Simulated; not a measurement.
# O8NbFe4, a composed functional: a self-consistent calculation at fixed positions

Program: an electronic-structure code (development build), plane waves with its own PAW datasets. The cell is a known structure type with other elements put in, at an estimated volume. It was generated, and needn't be a real material.

## Input

Lengths are in Å, energies in eV and positions fractional. Keys for the starting density, mixing and convergence are left out.

```yaml
crystal:
  lattice:
    - [0.0, 2.75906101, 0.0]
    - [0.04170406, -1.37953, 6.49633414]
    - [6.5380382, -1.37953, 0.0]
  atoms:
    - { symbol: O, position: [0.162, 0.623, 0.701] }
    - { symbol: O, position: [0.838, 0.377, 0.299] }
    - { symbol: O, position: [0.153, 0.358, 0.948] }
    - { symbol: O, position: [0.847, 0.642, 0.052] }
    - { symbol: Nb, position: [0.5, 0.0, 0.0] }
    - { symbol: O, position: [0.54, 0.701, 0.379] }
    - { symbol: O, position: [0.46, 0.299, 0.621] }
    - { symbol: Fe, position: [0.163, 0.816, 0.51] }
    - { symbol: Fe, position: [0.837, 0.184, 0.49] }
    - { symbol: O, position: [0.205, 0.051, 0.359] }
    - { symbol: O, position: [0.795, 0.949, 0.641] }
    - { symbol: Fe, position: [0.347, 0.511, 0.183] }
    - { symbol: Fe, position: [0.653, 0.489, 0.817] }
kpoints:
  mp_grid: { grid: [7, 3, 3], shift: [0.0, 0.0, 0.5] }
magnetization:
  spin_polarized: false
scf:
  occupations: { method: fermi_dirac }
  lower_state_search: "off"
hamiltonian:
  pseudopotentials: { kind: paw }
  xc: { exchange: { rpbe: 0.62, slater: 0.38 }, correlation: pbe }
basis:
  ecutwfc: 420
```

## Result

- Free energy: -26777.2737 eV per cell, -2059.7903 eV per atom (its zero depends on the PAW datasets)
- Energy extrapolated to zero smearing: -26777.0660 eV per cell
- Valence electrons: 125
- k-points at the start of the run: 32
- Spin: not polarised

Electrons near each atom are the smooth valence density's integral over a sphere (radii in Å: O 0.95, Nb 1.40, Fe 1.40). The spheres may overlap, only waves up to 11 Å⁻¹ are summed, and the values aren't ionic charges.

| Atom | Electrons |
|---|---|
| O 1 | 5.82 |
| O 2 | 5.82 |
| O 3 | 5.79 |
| O 4 | 5.79 |
| Nb 5 | 10.92 |
| O 6 | 5.81 |
| O 7 | 5.81 |
| Fe 8 | 18.40 |
| Fe 9 | 18.40 |
| O 10 | 5.79 |
| O 11 | 5.79 |
| Fe 12 | 18.31 |
| Fe 13 | 18.31 |

Long-wave Fourier components of the smooth valence density, as its integral over the cell times exp(-iG·r), in electrons:

| h k l | d, Å | Re | Im |
|---|---|---|---|
| 0 0 1 | 6.538 | -14.4 | 0.00 |
| 0 1 0 | 6.496 | -14.4 | 0.00 |
| 0 1 1 | 4.623 | -20.3 | 0.00 |
| 0 1 -1 | 4.593 | -20.6 | 0.00 |
| 0 0 2 | 3.269 | 13.5 | 0.00 |
| 0 2 0 | 3.248 | 12.9 | 0.00 |
| 0 1 2 | 2.928 | 35.1 | 0.00 |
| 0 2 1 | 2.916 | 23.8 | 0.00 |
| 0 1 -2 | 2.913 | 23.5 | 0.00 |
| 0 2 -1 | 2.901 | 35.2 | 0.00 |
| 1 0 0 | 2.644 | -3.32 | 0.00 |
| 1 -1 -1 | 2.644 | -3.32 | 0.00 |
| 1 0 -1 | 2.643 | -3.43 | 0.00 |
| 1 -1 0 | 2.643 | -3.43 | 0.00 |

This state isn't known to be the ground state.
